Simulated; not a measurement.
# Li4Be2Si2Br8, r2SCAN: a self-consistent calculation at fixed positions

Program: an electronic-structure code (development build), plane waves with its own PAW datasets. The cell is a known structure type with other elements put in, at an estimated volume, with no exact symmetry. It was generated, and needn't be a real material.

## Input

Lengths are in Å, energies in eV and positions fractional. Keys for the starting density, mixing and convergence are left out.

```yaml
crystal:
  lattice:
    - [6.0369737, -0.01288198, 0.28653886]
    - [-0.01362527, 6.41191126, -0.13420569]
    - [0.32976215, -0.16609781, 7.92412535]
  atoms:
    - { symbol: Li, position: [0.00339, 0.160374, 0.550967] }
    - { symbol: Li, position: [0.505488, 0.817522, 0.049782] }
    - { symbol: Li, position: [0.493214, 0.315528, 0.740374] }
    - { symbol: Li, position: [0.010678, 0.677121, 0.236732] }
    - { symbol: Be, position: [0.518809, 0.322017, 0.245862] }
    - { symbol: Be, position: [0.016493, 0.668257, 0.745885] }
    - { symbol: Si, position: [0.009506, 0.156942, 0.993546] }
    - { symbol: Si, position: [0.494568, 0.839533, 0.49785] }
    - { symbol: Br, position: [0.3459, 0.167322, 0.049596] }
    - { symbol: Br, position: [0.861272, 0.846725, 0.545411] }
    - { symbol: Br, position: [0.426993, 0.141342, 0.457357] }
    - { symbol: Br, position: [0.929406, 0.835694, 0.950404] }
    - { symbol: Br, position: [0.4093, 0.652761, 0.237879] }
    - { symbol: Br, position: [0.917648, 0.354863, 0.728217] }
    - { symbol: Br, position: [0.864185, 0.362154, 0.210406] }
    - { symbol: Br, position: [0.336568, 0.644788, 0.700912] }
kpoints:
  mp_grid: { grid: [3, 3, 3], shift: [0.0, 0.0, 0.0] }
magnetization:
  spin_polarized: false
scf:
  occupations: { method: fermi_dirac }
  lower_state_search: "off"
hamiltonian:
  pseudopotentials: { kind: paw }
  xc: r2scan
basis:
  ecutwfc: 500
```

## Result

- Free energy: -24622.0893 eV per cell, -1538.8806 eV per atom (its zero depends on the PAW datasets)
- Energy extrapolated to zero smearing: -24621.9853 eV per cell
- Valence electrons: 80
- k-points at the start of the run: 14
- Spin: not polarised

Electrons near each atom are the smooth valence density's integral over a sphere (radii in Å: Li 1.40, Be 1.31, Si 1.40, Br 1.40). The spheres may overlap, only waves up to 11 Å⁻¹ are summed, and the values aren't ionic charges.

| Atom | Electrons |
|---|---|
| Li 1 | 3.76 |
| Li 2 | 3.43 |
| Li 3 | 2.75 |
| Li 4 | 2.97 |
| Be 5 | 2.44 |
| Be 6 | 2.97 |
| Si 7 | 4.15 |
| Si 8 | 4.21 |
| Br 9 | 6.45 |
| Br 10 | 6.36 |
| Br 11 | 6.55 |
| Br 12 | 6.54 |
| Br 13 | 6.42 |
| Br 14 | 6.42 |
| Br 15 | 6.42 |
| Br 16 | 6.49 |

Long-wave Fourier components of the smooth valence density, as its integral over the cell times exp(-iG·r), in electrons:

| h k l | d, Å | Re | Im |
|---|---|---|---|
| 0 0 1 | 7.894 | -0.81 | 0.12 |
| 0 1 0 | 6.408 | 0.78 | 0.64 |
| 1 0 0 | 6.020 | 1.51 | -1.70 |
| 0 1 -1 | 5.080 | -0.11 | -2.01 |
| 1 0 1 | 5.006 | 3.88 | 5.07 |
| 0 1 1 | 4.877 | -1.59 | -1.39 |
| 1 0 -1 | 4.594 | 4.57 | -7.91 |
| 1 -1 0 | 4.391 | -0.94 | 0.94 |
| 1 1 0 | 4.384 | -0.32 | -0.86 |
| 1 -1 1 | 3.999 | -0.36 | -0.03 |
| 0 0 2 | 3.947 | -0.24 | -9.35 |
| 1 1 1 | 3.893 | -3.39 | 0.51 |
| 1 1 -1 | 3.775 | 3.86 | -4.12 |
| 1 -1 -1 | 3.694 | 4.15 | -4.44 |

This state isn't known to be the ground state.
